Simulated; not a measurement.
# FeCo, PBE: a self-consistent calculation at fixed positions

Program: an electronic-structure code (development build), plane waves with its own PAW datasets. The cell is a known structure type with other elements put in, at an estimated volume. It was generated, and needn't be a real material.

## Input

Lengths are in Å, energies in eV and positions fractional. Keys for the starting density, mixing and convergence are left out.

```yaml
crystal:
  lattice:
    - [2.44778646, 0.0, 0.0]
    - [-1.22389323, 2.11984526, 0.0]
    - [0.0, 0.0, 3.96541407]
  atoms:
    - { symbol: Fe, position: [0.333333333, 0.666666667, 0.25], spin: 3.98, spin_axis: [0.0, 0.0, 1.0] }
    - { symbol: Co, position: [0.666666667, 0.333333333, 0.75], spin: 2.99, spin_axis: [0.68409, 0.0, 0.7294] }
kpoints:
  mp_grid: { grid: [8, 8, 5], shift: [0.0, 0.0, 0.5] }
magnetization:
  noncollinear: true
  spin_orbit: false
scf:
  occupations: { method: fermi_dirac }
hamiltonian:
  pseudopotentials: { kind: paw }
  xc: pbe
basis:
  ecutwfc: 420
```

## Result

The moments were held by a constraint that the input above leaves out: spin_locking {"lock_directions": true}.

- Free energy: -9606.3966 eV per cell, -4803.1983 eV per atom (its zero depends on the PAW datasets)
- Energy extrapolated to zero smearing: -9606.3322 eV per cell
- Valence electrons: 33
- k-points at the start of the run: 30
- Spin: spinor wavefunctions
- Total spin moment of the cell: about (0.6, 0.0, 1.7) μB

Electrons near each atom are the smooth valence density's integral over a sphere (radii in Å: Fe 1.40, Co 1.39). The spheres may overlap, only waves up to 11 Å⁻¹ are summed, and the values aren't ionic charges. The spin moments are the program's own, under a smooth weight round each atom that overlaps its neighbours', so an atom can show some of a neighbour's spin and they needn't add up to the total.

| Atom | Electrons | Spin moment (x, y, z), μB |
|---|---|---|
| Fe 1 | 16.38 | 0.01, 0.00, 1.04 |
| Co 2 | 17.27 | 0.57, 0.00, 0.64 |

Long-wave Fourier components of the smooth valence density, as its integral over the cell times exp(-iG·r), in electrons:

| h k l | d, Å | Re | Im |
|---|---|---|---|
| 0 0 1 | 3.965 | 0.00 | 1.11 |
| 1 0 0 | 2.120 | -9.41 | 1.03 |
| 1 -1 0 | 2.120 | -9.41 | -1.03 |
| 0 1 0 | 2.120 | -9.41 | -1.03 |
| 0 0 2 | 1.983 | -17.7 | 0.00 |
| 1 0 1 | 1.869 | -14.5 | -0.59 |
| 1 0 -1 | 1.869 | 14.5 | 0.59 |
| 1 -1 1 | 1.869 | 14.5 | -0.59 |
| 1 -1 -1 | 1.869 | -14.5 | 0.59 |
| 0 1 1 | 1.869 | 14.5 | -0.59 |
| 0 1 -1 | 1.869 | -14.5 | 0.59 |
| 0 1 2 | 1.448 | 6.18 | 0.99 |
| 0 1 -2 | 1.448 | 6.18 | 0.99 |
| 1 0 2 | 1.448 | 6.18 | -0.99 |
